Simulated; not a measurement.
# Tm3SiMn3Ga2, r2SCAN: a self-consistent calculation at fixed positions

Program: an electronic-structure code (development build), plane waves with its own PAW datasets. The cell is strained, with displaced atoms. It was generated, and needn't be a real material.

## Input

Lengths are in Å, energies in eV and positions fractional. Keys for the starting density, mixing and convergence are left out.

```yaml
crystal:
  lattice:
    - [3.237665, 5.778876, 0.063899]
    - [-3.700636, 6.046173, 0.063901]
    - [-1.0e-06, 0.044958, 4.231005]
  atoms:
    - { symbol: Tm, position: [0.538922, 0.448574, 0.522476] }
    - { symbol: Tm, position: [0.460482, 0.9703, 0.510216] }
    - { symbol: Tm, position: [0.99824, 0.558475, 0.51661] }
    - { symbol: Si, position: [0.982555, 0.987234, 0.538601] }
    - { symbol: Mn, position: [0.214766, 0.775267, 0.000114] }
    - { symbol: Mn, position: [0.773976, 0.95787, 0.98785] }
    - { symbol: Mn, position: [0.993846, 0.24748, 0.003863] }
    - { symbol: Ga, position: [0.332826, 0.332158, 0.041581] }
    - { symbol: Ga, position: [0.661612, 0.668904, 0.981682] }
kpoints:
  mp_grid: { grid: [3, 3, 4], shift: [0.5, 0.5, 0.0] }
magnetization:
  spin_polarized: false
scf:
  occupations: { method: fermi_dirac, width: 0.0147 }
  lower_state_search: standard
hamiltonian:
  pseudopotentials: { kind: paw }
  xc: r2scan
basis:
  ecutwfc: 500
```

## Result

- Free energy: -58694.3158 eV per cell, -6521.5906 eV per atom (its zero depends on the PAW datasets)
- Energy extrapolated to zero smearing: -58694.2990 eV per cell
- Valence electrons: 144
- k-points at the start of the run: 19
- Spin: not polarised

Electrons near each atom are the smooth valence density's integral over a sphere (radii in Å: Tm 1.40, Si 1.40, Mn 1.40, Ga 1.40). The spheres may overlap, only waves up to 11 Å⁻¹ are summed, and the values aren't ionic charges.

| Atom | Electrons |
|---|---|
| Tm 1 | 20.90 |
| Tm 2 | 20.92 |
| Tm 3 | 20.94 |
| Si 4 | 3.30 |
| Mn 5 | 14.36 |
| Mn 6 | 14.48 |
| Mn 7 | 14.18 |
| Ga 8 | 12.21 |
| Ga 9 | 12.37 |

Long-wave Fourier components of the smooth valence density, as its integral over the cell times exp(-iG·r), in electrons:

| h k l | d, Å | Re | Im |
|---|---|---|---|
| 0 1 0 | 6.183 | -11.6 | 8.40 |
| 1 1 0 | 5.898 | -13.4 | 1.30 |
| 1 0 0 | 5.778 | -9.72 | 0.97 |
| 0 0 1 | 4.230 | 0.59 | 5.44 |
| 1 2 0 | 3.539 | -10.1 | -6.26 |
| 0 1 1 | 3.508 | 13.1 | -1.81 |
| 0 1 -1 | 3.475 | 20.8 | 0.00 |
| 1 1 1 | 3.473 | 15.7 | 0.67 |
| 1 -1 0 | 3.461 | -3.45 | 1.40 |
| 1 0 1 | 3.432 | 15.5 | -0.33 |
| 1 1 -1 | 3.403 | 12.3 | -0.82 |
| 1 0 -1 | 3.395 | 24.2 | 1.05 |
| 2 1 0 | 3.311 | -5.59 | -1.25 |
| 0 2 0 | 3.092 | 19.6 | 13.4 |

This state isn't known to be the ground state.
